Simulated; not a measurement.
# Zn2S2, r2SCAN: a self-consistent calculation at fixed positions

Program: an electronic-structure code (development build), plane waves with its own PAW datasets. The cell is strained, with displaced atoms. It was generated, and needn't be a real material.

## Input

Lengths are in Å, energies in eV and positions fractional. Keys for the starting density, mixing and convergence are left out.

```yaml
crystal:
  lattice:
    - [3.953213, 0.009888, 0.032247]
    - [-1.968043, 3.357154, 0.000683]
    - [0.052813, 0.031783, 6.366961]
  atoms:
    - { symbol: Zn, position: [0.246206, 0.610694, 0.953218] }
    - { symbol: Zn, position: [0.596677, 0.282995, 0.497582] }
    - { symbol: S, position: [0.368519, 0.721685, 0.372833] }
    - { symbol: S, position: [0.631973, 0.259887, 0.909821] }
kpoints:
  mp_grid: { grid: [5, 5, 3], shift: [0.5, 0.0, 0.0] }
magnetization:
  spin_polarized: false
scf:
  occupations: { method: fermi_dirac }
  lower_state_search: "off"
hamiltonian:
  pseudopotentials: { kind: paw }
  xc: r2scan
basis:
  ecutwfc: 500
```

## Result

- Free energy: -8465.6513 eV per cell, -2116.4128 eV per atom (its zero depends on the PAW datasets)
- Energy extrapolated to zero smearing: -8465.6513 eV per cell
- Valence electrons: 36
- k-points at the start of the run: 38
- Spin: not polarised

Electrons near each atom are the smooth valence density's integral over a sphere (radii in Å: Zn 1.40, S 1.32). The spheres may overlap, only waves up to 11 Å⁻¹ are summed, and the values aren't ionic charges.

| Atom | Electrons |
|---|---|
| Zn 1 | 11.44 |
| Zn 2 | 11.34 |
| S 3 | 5.46 |
| S 4 | 5.53 |

Long-wave Fourier components of the smooth valence density, as its integral over the cell times exp(-iG·r), in electrons:

| h k l | d, Å | Re | Im |
|---|---|---|---|
| 0 0 1 | 6.366 | 0.21 | 2.00 |
| 1 0 0 | 3.415 | -11.5 | -3.78 |
| 1 -1 0 | 3.400 | -13.6 | -1.24 |
| 0 1 0 | 3.362 | -9.37 | -3.01 |
| 0 0 2 | 3.183 | 17.0 | 10.6 |
| 1 0 1 | 3.034 | 6.90 | -9.31 |
| 1 -1 1 | 3.011 | -1.86 | 9.25 |
| 1 -1 -1 | 2.988 | -3.01 | 12.1 |
| 1 0 -1 | 2.986 | 6.74 | -10.2 |
| 0 1 1 | 2.985 | -2.66 | 7.67 |
| 0 1 -1 | 2.961 | -5.82 | 10.9 |
| 1 0 2 | 2.351 | -2.25 | -3.46 |
| 1 -1 2 | 2.334 | -10.2 | -7.13 |
| 0 1 2 | 2.323 | -8.53 | -7.26 |

This state isn't known to be the ground state.
